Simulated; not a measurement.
# Ag8Be16, a composed functional: a self-consistent calculation at fixed positions

Program: an electronic-structure code (development build), plane waves with its own PAW datasets. The cell is strained, with displaced atoms. It was generated, and needn't be a real material.

## Input

Lengths are in Å, energies in eV and positions fractional. Keys for the starting density, mixing and convergence are left out.

```yaml
crystal:
  lattice:
    - [-6.229796, -0.024443, 0.008062]
    - [-0.008062, 0.030443, 6.204017]
    - [3.13531, 6.18904, 3.12842]
  atoms:
    - { symbol: Ag, position: [0.957204, 0.039241, 0.998262] }
    - { symbol: Ag, position: [0.52745, 0.50812, 0.019402] }
    - { symbol: Ag, position: [0.69284, 0.759494, 0.482282] }
    - { symbol: Ag, position: [0.230182, 0.257677, 0.522102] }
    - { symbol: Ag, position: [0.908582, 0.091883, 0.290959] }
    - { symbol: Ag, position: [0.392877, 0.628658, 0.266948] }
    - { symbol: Ag, position: [0.637544, 0.860864, 0.750506] }
    - { symbol: Ag, position: [0.129817, 0.312987, 0.772071] }
    - { symbol: Be, position: [0.749832, 0.292025, 0.702882] }
    - { symbol: Be, position: [0.14455, 0.851641, 0.632869] }
    - { symbol: Be, position: [0.942386, 0.552354, 0.121322] }
    - { symbol: Be, position: [0.407578, 0.040549, 0.12057] }
    - { symbol: Be, position: [0.818031, 0.414821, 0.8471] }
    - { symbol: Be, position: [0.348753, 0.916607, 0.890639] }
    - { symbol: Be, position: [0.559413, 0.183632, 0.342522] }
    - { symbol: Be, position: [0.088664, 0.679542, 0.39313] }
    - { symbol: Be, position: [0.811899, 0.414369, 0.359863] }
    - { symbol: Be, position: [0.262126, 0.023303, 0.336877] }
    - { symbol: Be, position: [0.552562, 0.165902, 0.881167] }
    - { symbol: Be, position: [0.040009, 0.720909, 0.807898] }
    - { symbol: Be, position: [0.945316, 0.032737, 0.597836] }
    - { symbol: Be, position: [0.416083, 0.548693, 0.646927] }
    - { symbol: Be, position: [0.656311, 0.847448, 0.089626] }
    - { symbol: Be, position: [0.186193, 0.352688, 0.115806] }
kpoints:
  mp_grid: { grid: [3, 3, 3], shift: [0.5, 0.0, 0.0] }
magnetization:
  spin_polarized: false
scf:
  occupations: { method: fermi_dirac }
  lower_state_search: "off"
hamiltonian:
  pseudopotentials: { kind: paw }
  xc: { exchange: r2scan, correlation: pbesol }
basis:
  ecutwfc: 500
```

## Result

- Free energy: -62384.9264 eV per cell, -2599.3719 eV per atom (its zero depends on the PAW datasets)
- Energy extrapolated to zero smearing: -62384.8721 eV per cell
- Valence electrons: 184
- k-points at the start of the run: 14
- Spin: not polarised

Electrons near each atom are the smooth valence density's integral over a sphere (radii in Å: Ag 1.40, Be 1.31). The spheres may overlap, only waves up to 11 Å⁻¹ are summed, and the values aren't ionic charges.

| Atom | Electrons |
|---|---|
| Ag 1 | 18.83 |
| Ag 2 | 18.52 |
| Ag 3 | 18.65 |
| Ag 4 | 18.68 |
| Ag 5 | 18.80 |
| Ag 6 | 18.53 |
| Ag 7 | 18.48 |
| Ag 8 | 18.70 |
| Be 9 | 3.09 |
| Be 10 | 3.03 |
| Be 11 | 2.20 |
| Be 12 | 2.54 |
| Be 13 | 2.88 |
| Be 14 | 2.68 |
| Be 15 | 2.38 |
| Be 16 | 2.17 |
| Be 17 | 2.37 |
| Be 18 | 2.57 |
| Be 19 | 2.68 |
| Be 20 | 2.56 |
| Be 21 | 3.09 |
| Be 22 | 2.22 |
| Be 23 | 2.61 |
| Be 24 | 2.38 |

Long-wave Fourier components of the smooth valence density, as its integral over the cell times exp(-iG·r), in electrons:

| h k l | d, Å | Re | Im |
|---|---|---|---|
| 0 0 1 | 6.161 | -2.67 | -0.11 |
| 1 0 -1 | 5.577 | -0.42 | 1.91 |
| 0 1 1 | 5.563 | 5.22 | -0.45 |
| 1 0 0 | 5.542 | -1.59 | 5.13 |
| 0 1 0 | 5.519 | 7.63 | -3.61 |
| 1 1 0 | 4.402 | 1.11 | -16.5 |
| 1 -1 -1 | 4.390 | -2.87 | -5.72 |
| 1 -1 -2 | 3.597 | 48.7 | -32.0 |
| 1 1 1 | 3.584 | 45.1 | -50.3 |
| 1 1 -1 | 3.579 | 41.0 | 52.8 |
| 1 -1 0 | 3.554 | 63.0 | 62.4 |
| 1 0 -2 | 3.442 | 3.18 | -1.11 |
| 0 1 2 | 3.441 | -3.84 | 3.11 |
| 1 0 1 | 3.417 | 1.73 | 7.80 |

This state isn't known to be the ground state.
